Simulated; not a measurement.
# Pd2Eu2Tl4, PBE: a self-consistent calculation at fixed positions

Program: an electronic-structure code (development build), plane waves with its own PAW datasets. The cell is strained, with displaced atoms. It was generated, and needn't be a real material.

## Input

Lengths are in Å, energies in eV and positions fractional. Keys for the starting density, mixing and convergence are left out.

```yaml
crystal:
  lattice:
    - [4.641568, 0.034358, 0.012838]
    - [2.279339, -5.547478, 0.007701]
    - [-0.023334, 0.001931, -8.295467]
  atoms:
    - { symbol: Pd, position: [0.313633, 0.474545, 0.757215] }
    - { symbol: Pd, position: [0.737737, 0.574199, 0.26215] }
    - { symbol: Eu, position: [0.553177, 0.883129, 0.732485] }
    - { symbol: Eu, position: [0.383347, 0.124955, 0.216357] }
    - { symbol: Tl, position: [0.143111, 0.686788, 0.502464] }
    - { symbol: Tl, position: [0.843815, 0.341429, 0.956252] }
    - { symbol: Tl, position: [0.848895, 0.302831, 0.536476] }
    - { symbol: Tl, position: [0.112183, 0.734257, 0.024676] }
kpoints:
  mp_grid: { grid: [4, 3, 2], shift: [0.0, 0.5, 0.5] }
magnetization:
  spin_polarized: true
scf:
  occupations: { method: fermi_dirac }
hamiltonian:
  pseudopotentials: { kind: paw }
  xc: pbe
basis:
  ecutwfc: 420
```

## Result

- Free energy: -77257.4281 eV per cell, -9657.1785 eV per atom (its zero depends on the PAW datasets)
- Energy extrapolated to zero smearing: -77257.3019 eV per cell
- Valence electrons: 122
- k-points at the start of the run: 12
- Spin: collinear
- Total spin moment of the cell: about 14.1 μB

Electrons near each atom are the smooth valence density's integral over a sphere (radii in Å: Pd 1.40, Eu 1.40, Tl 1.40). The spheres may overlap, only waves up to 11 Å⁻¹ are summed, and the values aren't ionic charges. The spin moments are the program's own, from other spheres that don't overlap.

| Atom | Electrons | Spin moment, μB |
|---|---|---|
| Pd 1 | 17.43 | -0.01 |
| Pd 2 | 17.19 | -0.02 |
| Eu 3 | 14.78 | 6.76 |
| Eu 4 | 14.74 | 6.79 |
| Tl 5 | 11.44 | 0.00 |
| Tl 6 | 11.35 | 0.00 |
| Tl 7 | 11.33 | 0.00 |
| Tl 8 | 11.34 | 0.00 |

Long-wave Fourier components of the smooth valence density, as its integral over the cell times exp(-iG·r), in electrons:

| h k l | d, Å | Re | Im |
|---|---|---|---|
| 0 0 1 | 8.295 | 0.75 | 4.53 |
| 0 1 0 | 5.564 | -23.9 | 5.50 |
| 0 1 -1 | 4.622 | 4.77 | 1.07 |
| 0 1 1 | 4.620 | -0.74 | -4.70 |
| 1 0 0 | 4.306 | -4.08 | -1.15 |
| 1 1 0 | 4.261 | -6.87 | -3.89 |
| 0 0 2 | 4.148 | -17.6 | -6.57 |
| 1 0 -1 | 3.830 | -10.5 | 2.89 |
| 1 0 1 | 3.814 | 10.6 | -7.65 |
| 1 1 -1 | 3.799 | 14.5 | -9.63 |
| 1 1 1 | 3.782 | -17.6 | 11.3 |
| 0 1 -2 | 3.326 | -0.82 | 6.95 |
| 0 1 2 | 3.325 | 0.18 | -9.80 |
| 1 0 -2 | 2.995 | 41.9 | -0.64 |

This state isn't known to be the ground state.
